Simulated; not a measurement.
# Nb4Se8Ga, a composed functional: a self-consistent calculation at fixed positions

Program: an electronic-structure code (development build), plane waves with its own PAW datasets. The cell matches entry 1008802 of the Crystallography Open Database, at 0.984 times its volume per atom.

## Input

Lengths are in Å, energies in eV and positions fractional. Keys for the starting density, mixing and convergence are left out.

```yaml
crystal:
  lattice:
    - [0.0, 5.18173, 5.18173]
    - [5.18173, 0.0, 5.18173]
    - [5.18173, 5.18173, 0.0]
  atoms:
    - { symbol: Nb, position: [0.3969, 0.3969, 0.3969] }
    - { symbol: Nb, position: [0.8093, 0.3969, 0.3969] }
    - { symbol: Nb, position: [0.3969, 0.3969, 0.8093] }
    - { symbol: Nb, position: [0.3969, 0.8093, 0.3969] }
    - { symbol: Se, position: [0.6357, 0.6357, 0.6357] }
    - { symbol: Se, position: [0.0929, 0.6357, 0.6357] }
    - { symbol: Se, position: [0.6357, 0.6357, 0.0929] }
    - { symbol: Se, position: [0.6357, 0.0929, 0.6357] }
    - { symbol: Se, position: [0.1344, 0.1344, 0.1344] }
    - { symbol: Se, position: [0.5968, 0.1344, 0.1344] }
    - { symbol: Se, position: [0.1344, 0.1344, 0.5968] }
    - { symbol: Se, position: [0.1344, 0.5968, 0.1344] }
    - { symbol: Ga, position: [0.0, 0.0, 0.0] }
kpoints:
  mp_grid: { grid: [3, 3, 3], shift: [0.0, 0.0, 0.0] }
magnetization:
  spin_polarized: false
scf:
  occupations: { method: fermi_dirac }
  lower_state_search: "off"
hamiltonian:
  pseudopotentials: { kind: paw }
  xc: { exchange: { rpbe: 0.2, rpw86: 0.8 }, correlation: lyp }
basis:
  ecutwfc: 420
```

## Result

- Free energy: -66128.9018 eV per cell, -5086.8386 eV per atom (its zero depends on the PAW datasets)
- Energy extrapolated to zero smearing: -66128.7949 eV per cell
- Valence electrons: 193
- k-points at the start of the run: 4
- Spin: not polarised

Electrons near each atom are the smooth valence density's integral over a sphere (radii in Å: Nb 1.40, Se 1.40, Ga 1.40). The spheres may overlap, only waves up to 11 Å⁻¹ are summed, and the values aren't ionic charges.

| Atom | Electrons |
|---|---|
| Nb 1 | 11.45 |
| Nb 2 | 11.45 |
| Nb 3 | 11.45 |
| Nb 4 | 11.45 |
| Se 5 | 15.28 |
| Se 6 | 15.28 |
| Se 7 | 15.28 |
| Se 8 | 15.28 |
| Se 9 | 15.21 |
| Se 10 | 15.21 |
| Se 11 | 15.21 |
| Se 12 | 15.21 |
| Ga 13 | 12.23 |

Long-wave Fourier components of the smooth valence density, as its integral over the cell times exp(-iG·r), in electrons:

| h k l | d, Å | Re | Im |
|---|---|---|---|
| 0 0 1 | 5.983 | -9.87 | -8.88 |
| 0 1 0 | 5.983 | -9.87 | -8.88 |
| 1 0 0 | 5.983 | -9.87 | -8.88 |
| 1 1 1 | 5.983 | -9.87 | 8.88 |
| 0 1 1 | 5.182 | 8.39 | 0.00 |
| 1 0 1 | 5.182 | 8.39 | 0.00 |
| 1 1 0 | 5.182 | 8.39 | 0.00 |
| 1 2 1 | 3.664 | 13.8 | 0.00 |
| 2 1 1 | 3.664 | 13.8 | 0.00 |
| 0 1 -1 | 3.664 | 13.8 | 0.00 |
| 1 0 -1 | 3.664 | 13.8 | 0.00 |
| 1 1 2 | 3.664 | 13.8 | 0.00 |
| 1 -1 0 | 3.664 | 13.8 | 0.00 |
| 0 1 2 | 3.125 | 15.7 | -9.93 |

This state isn't known to be the ground state.
